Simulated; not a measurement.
# Ba4Sb4Zn2, PBE: a self-consistent calculation at fixed positions

Program: an electronic-structure code (development build), plane waves with its own PAW datasets. The cell matches entry 4315626 of the Crystallography Open Database, at 1.000 times its volume per atom.

## Input

Lengths are in Å, energies in eV and positions fractional. Keys for the starting density, mixing and convergence are left out.

```yaml
crystal:
  lattice:
    - [0.0, 0.0, 6.958807]
    - [7.065593, -3.595489, 3.479404]
    - [7.065593, 3.595489, -3.479404]
  atoms:
    - { symbol: Ba, position: [0.29777, 0.06494, 0.66048] }
    - { symbol: Ba, position: [0.70223, 0.93506, 0.33952] }
    - { symbol: Ba, position: [0.20223, 0.66048, 0.06494] }
    - { symbol: Ba, position: [0.79777, 0.33952, 0.93506] }
    - { symbol: Sb, position: [0.29336, 0.81765, 0.40437] }
    - { symbol: Sb, position: [0.70664, 0.18235, 0.59563] }
    - { symbol: Sb, position: [0.20664, 0.40437, 0.81765] }
    - { symbol: Sb, position: [0.79336, 0.59563, 0.18235] }
    - { symbol: Zn, position: [0.25, 0.5, 0.5] }
    - { symbol: Zn, position: [0.75, 0.5, 0.5] }
kpoints:
  mp_grid: { grid: [4, 3, 3], shift: [0.0, 0.5, 0.5] }
magnetization:
  spin_polarized: false
scf:
  occupations: { method: fermi_dirac }
  lower_state_search: "off"
hamiltonian:
  pseudopotentials: { kind: paw }
  xc: pbe
basis:
  ecutwfc: 420
```

## Result

- Free energy: -56383.1090 eV per cell, -5638.3109 eV per atom (its zero depends on the PAW datasets)
- Energy extrapolated to zero smearing: -56383.0971 eV per cell
- Valence electrons: 124
- k-points at the start of the run: 14
- Spin: not polarised

Electrons near each atom are the smooth valence density's integral over a sphere (radii in Å: Ba 1.40, Sb 1.40, Zn 1.40). The spheres may overlap, only waves up to 11 Å⁻¹ are summed, and the values aren't ionic charges.

| Atom | Electrons |
|---|---|
| Ba 1 | 7.35 |
| Ba 2 | 7.35 |
| Ba 3 | 7.35 |
| Ba 4 | 7.35 |
| Sb 5 | 13.19 |
| Sb 6 | 13.19 |
| Sb 7 | 13.19 |
| Sb 8 | 13.19 |
| Zn 9 | 11.22 |
| Zn 10 | 11.22 |

Long-wave Fourier components of the smooth valence density, as its integral over the cell times exp(-iG·r), in electrons:

| h k l | d, Å | Re | Im |
|---|---|---|---|
| 0 1 1 | 7.066 | 26.9 | 0.00 |
| 0 0 1 | 6.409 | -27.0 | 0.00 |
| 0 1 0 | 6.409 | -27.0 | 0.00 |
| 1 1 1 | 4.082 | -22.1 | 0.00 |
| 1 0 -2 | 4.082 | -22.1 | 0.00 |
| 1 2 0 | 4.082 | 22.1 | 0.00 |
| 1 -1 -1 | 4.082 | 22.1 | 0.00 |
| 0 1 2 | 3.940 | -18.1 | 0.00 |
| 0 2 1 | 3.940 | -18.1 | 0.00 |
| 0 1 -1 | 3.595 | -31.7 | 0.00 |
| 0 2 2 | 3.533 | -36.6 | 0.00 |
| 2 1 -1 | 3.479 | 39.4 | 0.00 |
| 0 0 2 | 3.204 | 13.6 | 0.00 |
| 0 2 0 | 3.204 | 13.6 | 0.00 |

This state isn't known to be the ground state.
